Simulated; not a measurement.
# Br8Ca2Ti3, a composed functional: a self-consistent calculation at fixed positions

Program: an electronic-structure code (development build), plane waves with its own PAW datasets. The cell is a known structure type with other elements put in, at an estimated volume. It was generated, and needn't be a real material.

## Input

Lengths are in Å, energies in eV and positions fractional. Keys for the starting density, mixing and convergence are left out.

```yaml
crystal:
  lattice:
    - [3.976766, 6.887961, 0.0]
    - [-3.976766, 6.887961, 0.0]
    - [0.0, -4.591974, 7.033835]
  atoms:
    - { symbol: Br, position: [0.10064, 0.57897, 0.78025] }
    - { symbol: Br, position: [0.10064, 0.10064, 0.78025] }
    - { symbol: Br, position: [0.57897, 0.10064, 0.78025] }
    - { symbol: Br, position: [0.89936, 0.42103, 0.21975] }
    - { symbol: Br, position: [0.42103, 0.89936, 0.21975] }
    - { symbol: Br, position: [0.89936, 0.89936, 0.21975] }
    - { symbol: Ca, position: [0.15772, 0.15772, 0.47316] }
    - { symbol: Ca, position: [0.84228, 0.84228, 0.52684] }
    - { symbol: Br, position: [0.40525, 0.40525, 0.21575] }
    - { symbol: Br, position: [0.59475, 0.59475, 0.78425] }
    - { symbol: Ti, position: [0.5, 0.5, 0.0] }
    - { symbol: Ti, position: [0.0, 0.5, 0.0] }
    - { symbol: Ti, position: [0.5, 0.0, 0.0] }
kpoints:
  mp_grid: { grid: [3, 3, 3], shift: [0.0, 0.0, 0.5] }
magnetization:
  spin_polarized: false
scf:
  occupations: { method: gaussian, width: 0.2084 }
  lower_state_search: "off"
hamiltonian:
  pseudopotentials: { kind: paw }
  xc: { exchange: pbe, correlation: pbe }
basis:
  ecutwfc: 420
```

## Result

- Free energy: -33411.5958 eV per cell, -2570.1228 eV per atom (its zero depends on the PAW datasets)
- Energy extrapolated to zero smearing: -33411.3960 eV per cell
- Valence electrons: 112
- k-points at the start of the run: 6
- Spin: not polarised

Electrons near each atom are the smooth valence density's integral over a sphere (radii in Å: Br 1.40, Ca 1.40, Ti 1.40). The spheres may overlap, only waves up to 11 Å⁻¹ are summed, and the values aren't ionic charges.

| Atom | Electrons |
|---|---|
| Br 1 | 6.14 |
| Br 2 | 6.14 |
| Br 3 | 6.14 |
| Br 4 | 6.14 |
| Br 5 | 6.14 |
| Br 6 | 6.14 |
| Ca 7 | 8.35 |
| Ca 8 | 8.35 |
| Br 9 | 6.11 |
| Br 10 | 6.11 |
| Ti 11 | 10.70 |
| Ti 12 | 10.70 |
| Ti 13 | 10.70 |

Long-wave Fourier components of the smooth valence density, as its integral over the cell times exp(-iG·r), in electrons:

| h k l | d, Å | Re | Im |
|---|---|---|---|
| 0 0 1 | 7.034 | 24.7 | 0.00 |
| 1 1 -1 | 6.548 | -2.53 | 0.00 |
| 0 1 0 | 6.548 | -2.53 | 0.00 |
| 1 0 0 | 6.548 | -2.53 | 0.00 |
| 1 1 0 | 5.768 | -18.6 | 0.00 |
| 0 1 -1 | 5.768 | -18.6 | 0.00 |
| 1 0 -1 | 5.768 | -18.6 | 0.00 |
| 0 1 1 | 4.188 | -17.5 | 0.00 |
| 1 0 1 | 4.188 | -17.5 | 0.00 |
| 1 1 -2 | 4.188 | -17.5 | 0.00 |
| 1 2 -1 | 3.977 | 4.98 | 0.00 |
| 2 1 -1 | 3.977 | 4.98 | 0.00 |
| 1 -1 0 | 3.977 | 4.98 | 0.00 |
| 1 1 1 | 3.599 | -4.79 | 0.00 |

This state isn't known to be the ground state.
